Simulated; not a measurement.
# TiSbNi, HSE06 with spin-orbit coupling: a self-consistent calculation at fixed positions

Program: an electronic-structure code (development build), plane waves with its own PAW datasets. The cell is a known structure type with other elements put in, then strained and with its atoms displaced. It was generated, and needn't be a real material.

## Input

Lengths are in Å, energies in eV and positions fractional. Keys for the starting density, mixing and convergence are left out.

```yaml
crystal:
  lattice:
    - [-0.037464, 3.062704, 3.07592]
    - [2.945506, 0.061817, 2.976639]
    - [2.975233, 2.99315, 0.03209]
  atoms:
    - { symbol: Ti, position: [0.213458, 0.254491, 0.261907], spin: 1, spin_axis: [0.70496, 0.70921, 0.0076] }
    - { symbol: Sb, position: [0.434942, 0.53982, 0.522988] }
    - { symbol: Ni, position: [0.948116, 0.034304, 0.00809], spin: 2, spin_axis: [0.70496, 0.70921, 0.0076] }
kpoints:
  mp_grid: { grid: [5, 5, 5], shift: [0, 0, 0] }
magnetization:
  noncollinear: true
  spin_orbit: true
scf:
  occupations: { method: fermi_dirac }
hamiltonian:
  pseudopotentials: { kind: paw_fr }
  xc: hse06
basis:
  ecutwfc: 420
```

## Result

- Free energy: -14822.8540 eV per cell, -4940.9513 eV per atom (its zero depends on the PAW datasets)
- Energy extrapolated to zero smearing: -14822.8369 eV per cell
- Valence electrons: 45
- k-points at the start of the run: 125
- Spin: spinor wavefunctions, with every site's spin moment under 0.01 μB

Electrons near each atom are the smooth valence density's integral over a sphere (radii in Å: Ti 1.40, Sb 1.40, Ni 1.38). The spheres may overlap, only waves up to 11 Å⁻¹ are summed, and the values aren't ionic charges.

| Atom | Electrons |
|---|---|
| Ti 1 | 11.24 |
| Sb 2 | 13.48 |
| Ni 3 | 17.67 |

Long-wave Fourier components of the smooth valence density, as its integral over the cell times exp(-iG·r), in electrons:

| h k l | d, Å | Re | Im |
|---|---|---|---|
| 1 0 0 | 3.537 | 6.49 | -7.26 |
| 1 1 1 | 3.479 | 3.57 | 8.72 |
| 0 0 1 | 3.430 | 4.14 | -7.26 |
| 0 1 0 | 3.385 | 4.45 | -8.55 |
| 1 1 0 | 3.007 | 15.3 | 1.45 |
| 1 0 1 | 2.995 | 14.6 | 4.94 |
| 0 1 1 | 2.978 | 14.1 | -6.28 |
| 2 1 1 | 2.170 | 21.3 | 8.74 |
| 1 0 -1 | 2.140 | 20.7 | 9.00 |
| 1 -1 0 | 2.114 | 19.3 | 10.8 |
| 1 1 2 | 2.110 | 22.3 | -0.45 |
| 1 2 1 | 2.093 | 21.8 | -2.65 |
| 0 1 -1 | 2.077 | 21.7 | -2.20 |
| 2 1 0 | 1.845 | 2.66 | 5.17 |

This state isn't known to be the ground state.
